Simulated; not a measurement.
# Se2Cu2SnCl2O6, r2SCAN: a self-consistent calculation at fixed positions

Program: an electronic-structure code (development build), plane waves with its own PAW datasets. The cell is a crystal's, with a point defect. It was generated, and needn't be a real material.

## Input

Lengths are in Å, energies in eV and positions fractional. Keys for the starting density, mixing and convergence are left out.

```yaml
crystal:
  lattice:
    - [4.584087, 3.070251, -0.095433]
    - [4.522926, -2.98236, 0.089944]
    - [2.677968, 0.23793, -7.61682]
  atoms:
    - { symbol: Se, position: [0.843155, 0.877257, 0.744018] }
    - { symbol: Se, position: [0.163952, 0.188933, 0.249924] }
    - { symbol: Cu, position: [0.968357, 0.044519, 0.011694] }
    - { symbol: Sn, position: [0.405616, 0.42234, 0.838709] }
    - { symbol: Cu, position: [0.533926, 0.58249, 0.181695] }
    - { symbol: Cl, position: [0.270288, 0.297202, 0.6293] }
    - { symbol: Cl, position: [0.707376, 0.690277, 0.36634] }
    - { symbol: O, position: [0.72219, 0.120069, 0.867047] }
    - { symbol: O, position: [0.881233, 0.304217, 0.157342] }
    - { symbol: O, position: [0.257141, 0.900125, 0.157514] }
    - { symbol: O, position: [0.129432, 0.737928, 0.84769] }
    - { symbol: O, position: [0.35914, 0.352838, 0.108297] }
    - { symbol: O, position: [0.665071, 0.612027, 0.859204] }
kpoints:
  mp_grid: { grid: [4, 4, 3], shift: [0.5, 0.5, 0.5] }
magnetization:
  spin_polarized: false
scf:
  occupations: { method: fermi_dirac }
  lower_state_search: "off"
hamiltonian:
  pseudopotentials: { kind: paw }
  xc: r2scan
basis:
  ecutwfc: 500
```

## Result

- Free energy: -35827.6467 eV per cell, -2755.9728 eV per atom (its zero depends on the PAW datasets)
- Energy extrapolated to zero smearing: -35827.5758 eV per cell
- Valence electrons: 134
- k-points at the start of the run: 24
- Spin: not polarised

Electrons near each atom are the smooth valence density's integral over a sphere (radii in Å: Se 1.40, Cu 1.40, Sn 1.40, Cl 1.28, O 0.95). The spheres may overlap, only waves up to 11 Å⁻¹ are summed, and the values aren't ionic charges.

| Atom | Electrons |
|---|---|
| Se 1 | 16.07 |
| Se 2 | 16.64 |
| Cu 3 | 18.93 |
| Sn 4 | 13.02 |
| Cu 5 | 19.05 |
| Cl 6 | 6.24 |
| Cl 7 | 6.24 |
| O 8 | 5.99 |
| O 9 | 5.81 |
| O 10 | 5.83 |
| O 11 | 5.89 |
| O 12 | 5.91 |
| O 13 | 5.62 |

Long-wave Fourier components of the smooth valence density, as its integral over the cell times exp(-iG·r), in electrons:

| h k l | d, Å | Re | Im |
|---|---|---|---|
| 0 0 1 | 7.605 | 44.5 | -7.29 |
| 0 1 0 | 4.945 | 1.58 | -5.41 |
| 1 0 0 | 4.941 | 3.43 | 0.69 |
| 1 0 1 | 4.686 | -8.92 | 7.96 |
| 0 1 1 | 4.447 | -5.21 | 2.70 |
| 1 1 1 | 4.420 | -15.9 | -2.63 |
| 1 1 0 | 4.295 | 23.9 | -3.18 |
| 0 1 -1 | 3.898 | 16.2 | -13.2 |
| 0 0 2 | 3.803 | -29.7 | -6.17 |
| 1 0 -1 | 3.754 | 18.7 | -4.98 |
| 1 1 2 | 3.477 | -3.40 | -1.00 |
| 1 0 2 | 3.436 | 2.90 | 4.18 |
| 1 1 -1 | 3.300 | 75.9 | 1.93 |
| 0 1 2 | 3.248 | 5.91 | -6.52 |

This state isn't known to be the ground state.
